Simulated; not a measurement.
# F3AgZn, r2SCANh: a self-consistent calculation at fixed positions

Program: an electronic-structure code (development build), plane waves with its own PAW datasets. The cell is a crystal's, with a point defect. It was generated, and needn't be a real material.

## Input

Lengths are in Å, energies in eV and positions fractional. Keys for the starting density, mixing and convergence are left out.

```yaml
crystal:
  lattice:
    - [3.818453, 0.078297, -0.000495]
    - [0.078297, 3.981151, -0.000177]
    - [-0.000495, -0.000177, 3.822561]
  atoms:
    - { symbol: F, position: [0.495396, 0.512405, 0.50164] }
    - { symbol: Ag, position: [0.002568, 0.012166, 0.003418] }
    - { symbol: F, position: [0.493545, 0.503948, 0.00385] }
    - { symbol: Zn, position: [0.997519, 0.499405, 0.507038] }
    - { symbol: F, position: [0.49547, 0.002934, 0.499081] }
kpoints:
  mp_grid: { grid: [3, 3, 3], shift: [0, 0, 0] }
magnetization:
  spin_polarized: false
scf:
  occupations: { method: gaussian, width: 0.1595 }
hamiltonian:
  pseudopotentials: { kind: paw }
  xc: r2scanh
basis:
  ecutwfc: 500
```

## Result

The hybrid ran on the mesh above. Its free energy and density were then corrected to a 5×5×5 mesh, by adding the change that an r2SCAN run showed between the two meshes.

- Free energy: -13350.9325 eV per cell, -2670.1865 eV per atom (its zero depends on the PAW datasets)
- Valence electrons: 52
- k-points at the start of the run: 14
- Spin: not polarised

Electrons near each atom are the smooth valence density's integral over a sphere (radii in Å: F 0.96, Ag 1.40, Zn 1.40). The spheres may overlap, only waves up to 11 Å⁻¹ are summed, and the values aren't ionic charges.

| Atom | Electrons |
|---|---|
| F 1 | 6.78 |
| Ag 2 | 17.80 |
| F 3 | 6.64 |
| Zn 4 | 11.32 |
| F 5 | 6.69 |

Long-wave Fourier components of the smooth valence density, as its integral over the cell times exp(-iG·r), in electrons:

| h k l | d, Å | Re | Im |
|---|---|---|---|
| 0 1 0 | 3.979 | -0.64 | -0.68 |
| 0 0 1 | 3.823 | -0.85 | -0.01 |
| 1 0 0 | 3.816 | 5.55 | -0.68 |
| 1 1 0 | 2.811 | 9.11 | -1.50 |
| 0 1 -1 | 2.757 | 14.5 | -0.48 |
| 0 1 1 | 2.756 | 14.5 | -1.61 |
| 1 0 -1 | 2.701 | 9.00 | -0.42 |
| 1 -1 0 | 2.700 | 8.78 | 1.26 |
| 1 0 1 | 2.700 | 8.97 | -0.02 |
| 1 1 -1 | 2.265 | 21.5 | 0.11 |
| 1 1 1 | 2.264 | 21.4 | -1.01 |
| 1 -1 -1 | 2.206 | 20.9 | 1.24 |
| 1 -1 1 | 2.205 | 21.0 | 0.14 |
| 0 2 0 | 1.989 | 26.5 | -2.18 |

This state isn't known to be the ground state.
